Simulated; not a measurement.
# BiKF6Cs2, a composed functional: a self-consistent calculation at fixed positions

Program: an electronic-structure code (development build), plane waves with its own PAW datasets. The cell is a slab in vacuum. It was generated, and needn't be a real material.

## Input

Lengths are in Å, energies in eV and positions fractional. Keys for the starting density, mixing and convergence are left out.

```yaml
crystal:
  lattice:
    - [6.775716, 0.0, 0.0]
    - [3.375818, -5.774291, 0.0]
    - [0.0, 0.0, 21.40873057]
  atoms:
    - { symbol: Bi, position: [0.134078, 0.117459, 0.46308831] }
    - { symbol: K, position: [0.771323, 0.788668, 0.60296572] }
    - { symbol: F, position: [0.938547, 0.455796, 0.53179032] }
    - { symbol: F, position: [0.273338, 0.277582, 0.41391575] }
    - { symbol: F, position: [0.29112, 0.827722, 0.41449798] }
    - { symbol: F, position: [0.978112, 0.968124, 0.53594521] }
    - { symbol: F, position: [0.470812, 0.953293, 0.52767416] }
    - { symbol: F, position: [0.815208, 0.267906, 0.39703428] }
    - { symbol: Cs, position: [0.517424, 0.421402, 0.55018976] }
    - { symbol: Cs, position: [0.748395, 0.810651, 0.42374842] }
kpoints:
  mp_grid: { grid: [3, 3, 1], shift: [0.5, 0.0, 0.0] }
magnetization:
  spin_polarized: false
scf:
  occupations: { method: fermi_dirac }
  lower_state_search: "off"
hamiltonian:
  pseudopotentials: { kind: paw }
  xc: { exchange: r2scan, correlation: pbe }
efield:
  axis: 3
  dipole_correction: true
basis:
  ecutwfc: 500
```

## Result

- Free energy: -30189.1118 eV per cell, -3018.9112 eV per atom (its zero depends on the PAW datasets)
- Energy extrapolated to zero smearing: -30189.1104 eV per cell
- Valence electrons: 84
- k-points at the start of the run: 5
- Spin: not polarised

Electrons near each atom are the smooth valence density's integral over a sphere (radii in Å: Bi 1.40, K 1.40, F 0.96, Cs 1.40). The spheres may overlap, only waves up to 11 Å⁻¹ are summed, and the values aren't ionic charges.

| Atom | Electrons |
|---|---|
| Bi 1 | 12.82 |
| K 2 | 7.89 |
| F 3 | 6.73 |
| F 4 | 6.76 |
| F 5 | 6.79 |
| F 6 | 6.73 |
| F 7 | 6.74 |
| F 8 | 6.68 |
| Cs 9 | 6.67 |
| Cs 10 | 6.71 |

Long-wave Fourier components of the smooth valence density, as its integral over the cell times exp(-iG·r), in electrons:

| h k l | d, Å | Re | Im |
|---|---|---|---|
| 0 0 1 | 21.409 | -75.7 | -6.90 |
| 0 0 2 | 10.704 | 53.9 | 11.0 |
| 0 0 3 | 7.136 | -26.2 | -10.5 |
| 1 0 0 | 5.849 | 9.02 | 0.73 |
| 1 1 0 | 5.839 | -7.46 | -15.5 |
| 0 1 0 | 5.774 | 15.2 | -4.13 |
| 1 0 1 | 5.643 | -15.7 | -0.97 |
| 1 0 -1 | 5.643 | -1.40 | 2.42 |
| 1 1 1 | 5.633 | 0.28 | 11.9 |
| 1 1 -1 | 5.633 | 13.0 | 17.9 |
| 0 1 1 | 5.575 | -21.5 | 1.48 |
| 0 1 -1 | 5.575 | -7.09 | 7.21 |
| 0 0 4 | 5.352 | 1.56 | 5.32 |
| 1 0 2 | 5.133 | 19.8 | -1.23 |

This state isn't known to be the ground state.
